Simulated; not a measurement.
# Cu4Cl4O2, r2SCAN: a self-consistent calculation at fixed positions

Program: an electronic-structure code (development build), plane waves with its own PAW datasets. The cell matches entry 1548340 of the Crystallography Open Database, at 1.036 times its volume per atom.

## Input

Lengths are in Å, energies in eV and positions fractional. Keys for the starting density, mixing and convergence are left out.

```yaml
crystal:
  lattice:
    - [0.0, 4.85675312, 4.9022398]
    - [3.76831097, 0.0, 4.9022398]
    - [3.76831097, 4.85675312, 0.0]
  atoms:
    - { symbol: Cu, position: [0.5, 0.5, 0.5], spin: 1.0 }
    - { symbol: Cu, position: [0.5, 0.5, 0.0], spin: 1.0 }
    - { symbol: Cu, position: [0.0, 0.5, 0.5], spin: -1.0 }
    - { symbol: Cu, position: [0.5, 0.0, 0.5], spin: -1.0 }
    - { symbol: Cl, position: [0.32412, 0.32412, 0.92588], spin: 0.0 }
    - { symbol: Cl, position: [0.92588, 0.92588, 0.32412], spin: 0.0 }
    - { symbol: Cl, position: [0.67588, 0.67588, 0.07412], spin: 0.0 }
    - { symbol: Cl, position: [0.07412, 0.07412, 0.67588], spin: 0.0 }
    - { symbol: O, position: [0.625, 0.625, 0.625], spin: 0.0 }
    - { symbol: O, position: [0.375, 0.375, 0.375], spin: 0.0 }
kpoints:
  mp_grid: { grid: [4, 4, 4], shift: [0.5, 0.0, 0.5] }
magnetization:
  spin_polarized: true
scf:
  occupations: { method: methfessel_paxton, width: 0.1996 }
hamiltonian:
  pseudopotentials: { kind: paw }
  xc: r2scan
basis:
  ecutwfc: 500
```

## Result

- Free energy: -31998.4452 eV per cell, -3199.8445 eV per atom (its zero depends on the PAW datasets)
- Energy extrapolated to zero smearing: -31998.4454 eV per cell
- Valence electrons: 116
- k-points at the start of the run: 20
- Spin: collinear
- Total spin moment of the cell: about 0.0 μB

Electrons near each atom are the smooth valence density's integral over a sphere (radii in Å: Cu 1.40, Cl 1.28, O 0.95). The spheres may overlap, only waves up to 11 Å⁻¹ are summed, and the values aren't ionic charges. The spin moments are the program's own, from other spheres that don't overlap.

| Atom | Electrons | Spin moment, μB |
|---|---|---|
| Cu 1 | 18.62 | 0.57 |
| Cu 2 | 18.62 | 0.57 |
| Cu 3 | 18.62 | -0.57 |
| Cu 4 | 18.62 | -0.57 |
| Cl 5 | 6.23 | 0.14 |
| Cl 6 | 6.23 | -0.14 |
| Cl 7 | 6.23 | 0.14 |
| Cl 8 | 6.23 | -0.14 |
| O 9 | 5.69 | 0.00 |
| O 10 | 5.69 | 0.00 |

Long-wave Fourier components of the smooth valence density, as the integral over the cell of the density times exp(-iG·r), in electrons:

| h k l | d, Å | Re | Im |
|---|---|---|---|
| 0 0 1 | 5.089 | -36.7 | 0.00 |
| 0 1 0 | 5.089 | -36.7 | 0.00 |
| 1 0 0 | 5.089 | -36.7 | 0.00 |
| 1 1 1 | 5.089 | 36.7 | 0.00 |
| 0 1 -1 | 3.450 | -3.76 | 0.00 |
| 2 1 1 | 3.450 | 3.76 | 0.00 |
| 1 0 -1 | 2.988 | -2.28 | 0.00 |
| 1 2 1 | 2.988 | 2.28 | 0.00 |
| 1 1 2 | 2.977 | -22.7 | 0.00 |
| 1 -1 0 | 2.977 | 22.7 | 0.00 |
| 1 1 -1 | 2.865 | 14.7 | 0.00 |
| 1 2 0 | 2.865 | -14.7 | 0.00 |
| 2 1 0 | 2.865 | -14.7 | 0.00 |
| 2 2 1 | 2.865 | -14.7 | 0.00 |

This state isn't known to be the ground state.
